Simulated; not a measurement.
# Mo4Pd4Pb2, HSE06: a self-consistent calculation at fixed positions

Program: an electronic-structure code (development build), plane waves with its own PAW datasets. The cell is a known structure type with other elements put in, then strained and with its atoms displaced. It was generated, and needn't be a real material.

## Input

Lengths are in Å, energies in eV and positions fractional. Keys for the starting density, mixing and convergence are left out.

```yaml
crystal:
  lattice:
    - [7.047828, -0.108442, -0.038384]
    - [-0.108442, 7.038745, -0.028906]
    - [-0.017987, -0.013546, 3.295205]
  atoms:
    - { symbol: Mo, position: [0.164579, 0.635551, 0.454477] }
    - { symbol: Mo, position: [0.323655, 0.164471, 0.490385] }
    - { symbol: Mo, position: [0.830871, 0.352758, 0.386441] }
    - { symbol: Mo, position: [0.715541, 0.848895, 0.50873] }
    - { symbol: Pd, position: [0.338573, 0.862923, 0.032257] }
    - { symbol: Pd, position: [0.156901, 0.397274, 0.962817] }
    - { symbol: Pd, position: [0.607154, 0.138898, 0.926111] }
    - { symbol: Pd, position: [0.890506, 0.646853, 0.970504] }
    - { symbol: Pb, position: [0.985606, 0.948737, 0.991214] }
    - { symbol: Pb, position: [0.537003, 0.502842, 0.018967] }
kpoints:
  mp_grid: { grid: [2, 2, 3], shift: [0, 0, 0] }
magnetization:
  spin_polarized: false
scf:
  occupations: { method: fermi_dirac, width: 0.0205 }
hamiltonian:
  pseudopotentials: { kind: paw }
  xc: hse06
basis:
  ecutwfc: 420
```

## Result

The hybrid ran on the mesh above. Its free energy and density were then corrected to a 3×3×6 mesh, by adding the change that a PBE run showed between the two meshes.

- Free energy: -71541.2871 eV per cell, -7154.1287 eV per atom (its zero depends on the PAW datasets)
- Valence electrons: 156
- k-points at the start of the run: 8
- Spin: not polarised

Electrons near each atom are the smooth valence density's integral over a sphere (radii in Å: Mo 1.40, Pd 1.40, Pb 1.40). The spheres may overlap, only waves up to 11 Å⁻¹ are summed, and the values aren't ionic charges.

| Atom | Electrons |
|---|---|
| Mo 1 | 13.05 |
| Mo 2 | 12.57 |
| Mo 3 | 12.61 |
| Mo 4 | 12.80 |
| Pd 5 | 17.70 |
| Pd 6 | 17.98 |
| Pd 7 | 17.75 |
| Pd 8 | 18.41 |
| Pb 9 | 12.71 |
| Pb 10 | 12.31 |

Long-wave Fourier components of the smooth valence density, as its integral over the cell times exp(-iG·r), in electrons:

| h k l | d, Å | Re | Im |
|---|---|---|---|
| 1 0 0 | 7.045 | 4.70 | -1.84 |
| 0 1 0 | 7.036 | -4.43 | 6.08 |
| 1 -1 0 | 5.057 | -15.8 | -10.8 |
| 1 1 0 | 4.903 | -17.8 | 14.8 |
| 2 0 0 | 3.522 | -11.5 | 0.61 |
| 0 2 0 | 3.518 | 0.80 | 5.36 |
| 0 0 1 | 3.295 | 32.9 | -0.19 |
| 2 -1 0 | 3.189 | 14.1 | 8.31 |
| 1 -2 0 | 3.187 | -5.59 | -9.09 |
| 2 1 0 | 3.112 | -15.5 | 7.78 |
| 1 2 0 | 3.109 | 8.04 | 4.16 |
| 1 0 -1 | 2.997 | 2.07 | -0.60 |
| 0 1 -1 | 2.994 | -4.66 | 0.74 |
| 0 1 1 | 2.974 | 0.29 | 9.06 |

This state isn't known to be the ground state.
